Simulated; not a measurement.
# Rh2AgSi2, PBE: a self-consistent calculation at fixed positions

Program: an electronic-structure code (development build), plane waves with its own PAW datasets. The cell is a known structure type with other elements put in, then strained and with its atoms displaced. It was generated, and needn't be a real material.

## Input

Lengths are in Å, energies in eV and positions fractional. Keys for the starting density, mixing and convergence are left out.

```yaml
crystal:
  lattice:
    - [-0.026907, 3.929835, 0.021862]
    - [3.940575, -0.026907, 0.006124]
    - [1.949299, 1.924564, -4.790886]
  atoms:
    - { symbol: Rh, position: [0.751568, 0.216211, 0.517339] }
    - { symbol: Rh, position: [0.239494, 0.759288, 0.516519] }
    - { symbol: Ag, position: [0.962625, 0.972352, 0.040366] }
    - { symbol: Si, position: [0.335419, 0.386049, 0.271991] }
    - { symbol: Si, position: [0.647174, 0.636061, 0.740114] }
kpoints:
  mp_grid: { grid: [5, 5, 4], shift: [0.5, 0.5, 0.5] }
magnetization:
  spin_polarized: false
scf:
  occupations: { method: fermi_dirac }
  lower_state_search: "off"
hamiltonian:
  pseudopotentials: { kind: paw }
  xc: pbe
basis:
  ecutwfc: 420
```

## Result

- Free energy: -21669.3112 eV per cell, -4333.8622 eV per atom (its zero depends on the PAW datasets)
- Energy extrapolated to zero smearing: -21669.2805 eV per cell
- Valence electrons: 61
- k-points at the start of the run: 50
- Spin: not polarised

Electrons near each atom are the smooth valence density's integral over a sphere (radii in Å: Rh 1.40, Ag 1.40, Si 1.40). The spheres may overlap, only waves up to 11 Å⁻¹ are summed, and the values aren't ionic charges.

| Atom | Electrons |
|---|---|
| Rh 1 | 16.92 |
| Rh 2 | 16.89 |
| Ag 3 | 17.97 |
| Si 4 | 4.14 |
| Si 5 | 4.39 |

Long-wave Fourier components of the smooth valence density, as its integral over the cell times exp(-iG·r), in electrons:

| h k l | d, Å | Re | Im |
|---|---|---|---|
| 0 0 1 | 4.805 | -12.9 | -1.00 |
| 1 0 0 | 3.651 | 13.0 | 3.25 |
| 0 1 0 | 3.650 | 15.0 | 2.89 |
| 0 1 1 | 3.642 | 8.80 | -0.82 |
| 1 0 1 | 3.623 | 10.6 | -0.23 |
| 1 -1 0 | 2.802 | -6.25 | 1.96 |
| 1 1 1 | 2.764 | -6.53 | 1.75 |
| 1 0 -1 | 2.496 | 9.88 | 5.10 |
| 0 1 -1 | 2.489 | 8.28 | 4.00 |
| 0 1 2 | 2.482 | 13.4 | -3.99 |
| 1 0 2 | 2.469 | 11.9 | -3.05 |
| 1 -1 -1 | 2.426 | 26.8 | 4.15 |
| 1 -1 1 | 2.414 | 27.0 | -4.64 |
| 1 1 0 | 2.406 | 26.3 | 5.95 |

This state isn't known to be the ground state.
